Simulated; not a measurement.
# FeO3BaCo2B6Br2, a composed functional: a self-consistent calculation at fixed positions

Program: an electronic-structure code (development build), plane waves with its own PAW datasets. The cell is a stack of two films. It was generated, and needn't be a real material.

## Input

Lengths are in Å, energies in eV and positions fractional. Keys for the starting density, mixing and convergence are left out.

```yaml
crystal:
  lattice:
    - [3.769129, 0.041317, -0.014955]
    - [0.041695, 3.806713, -0.036616]
    - [-0.054692, -0.132693, 13.298267]
  atoms:
    - { symbol: Fe, position: [0.543771, 0.973041, 0.092472] }
    - { symbol: O, position: [0.114334, 0.9433, 0.087387] }
    - { symbol: O, position: [0.545775, 0.458712, 0.086774] }
    - { symbol: O, position: [0.480146, 0.990986, 0.267828] }
    - { symbol: Ba, position: [0.041557, 0.500223, 0.271153] }
    - { symbol: Co, position: [0.609903, 0.560657, 0.884617] }
    - { symbol: Co, position: [0.045347, 0.050912, 0.77763] }
    - { symbol: B, position: [0.536991, 0.011211, 0.953957] }
    - { symbol: B, position: [0.059006, 0.480363, 0.71424] }
    - { symbol: Br, position: [0.590478, 0.059128, 0.6152] }
    - { symbol: Br, position: [0.086748, 0.031872, 0.434357] }
    - { symbol: B, position: [0.657405, 0.498024, 0.726801] }
    - { symbol: B, position: [0.097476, 0.042231, 0.917875] }
    - { symbol: B, position: [0.58949, 0.499128, 0.490753] }
    - { symbol: B, position: [0.04632, 0.588524, 0.564158] }
kpoints:
  mp_grid: { grid: [5, 5, 2], shift: [0.0, 0.0, 0.0] }
magnetization:
  spin_polarized: false
scf:
  occupations: { method: fermi_dirac }
  lower_state_search: "off"
hamiltonian:
  pseudopotentials: { kind: paw }
  xc:
    exchange: { pbe: { weight: 1.0, kappa: 0.707, mu: 0.1102 } }
    correlation: lda
basis:
  ecutwfc: 420
```

## Result

- Free energy: -28727.3752 eV per cell, -1915.1583 eV per atom (its zero depends on the PAW datasets)
- Energy extrapolated to zero smearing: -28727.1459 eV per cell
- Valence electrons: 110
- k-points at the start of the run: 26
- Spin: not polarised

Electrons near each atom are the smooth valence density's integral over a sphere (radii in Å: Fe 1.40, O 0.95, Ba 1.40, Co 1.39, B 1.15, Br 1.40). The spheres may overlap, only waves up to 11 Å⁻¹ are summed, and the values aren't ionic charges.

| Atom | Electrons |
|---|---|
| Fe 1 | 17.21 |
| O 2 | 5.67 |
| O 3 | 5.57 |
| O 4 | 5.56 |
| Ba 5 | 7.51 |
| Co 6 | 16.56 |
| Co 7 | 16.99 |
| B 8 | 3.12 |
| B 9 | 3.23 |
| Br 10 | 6.23 |
| Br 11 | 6.20 |
| B 12 | 2.96 |
| B 13 | 2.75 |
| B 14 | 2.34 |
| B 15 | 2.41 |

Long-wave Fourier components of the smooth valence density, as its integral over the cell times exp(-iG·r), in electrons:

| h k l | d, Å | Re | Im |
|---|---|---|---|
| 0 0 1 | 13.296 | 24.3 | 8.11 |
| 0 0 2 | 6.648 | -7.53 | -0.34 |
| 0 0 3 | 4.432 | -12.6 | -12.7 |
| 0 1 0 | 3.805 | 16.9 | 1.50 |
| 1 0 0 | 3.768 | -10.1 | 5.30 |
| 0 1 -1 | 3.678 | 0.29 | 10.0 |
| 0 1 1 | 3.640 | 6.88 | 1.24 |
| 1 0 -1 | 3.633 | -12.6 | -5.12 |
| 1 0 1 | 3.618 | -23.1 | 18.4 |
| 0 1 -2 | 3.331 | -3.01 | 20.1 |
| 0 0 4 | 3.324 | -8.21 | -19.8 |
| 1 0 -2 | 3.289 | -15.2 | -3.86 |
| 0 1 2 | 3.275 | -5.40 | -9.86 |
| 1 0 2 | 3.268 | -19.1 | 14.1 |

This state isn't known to be the ground state.
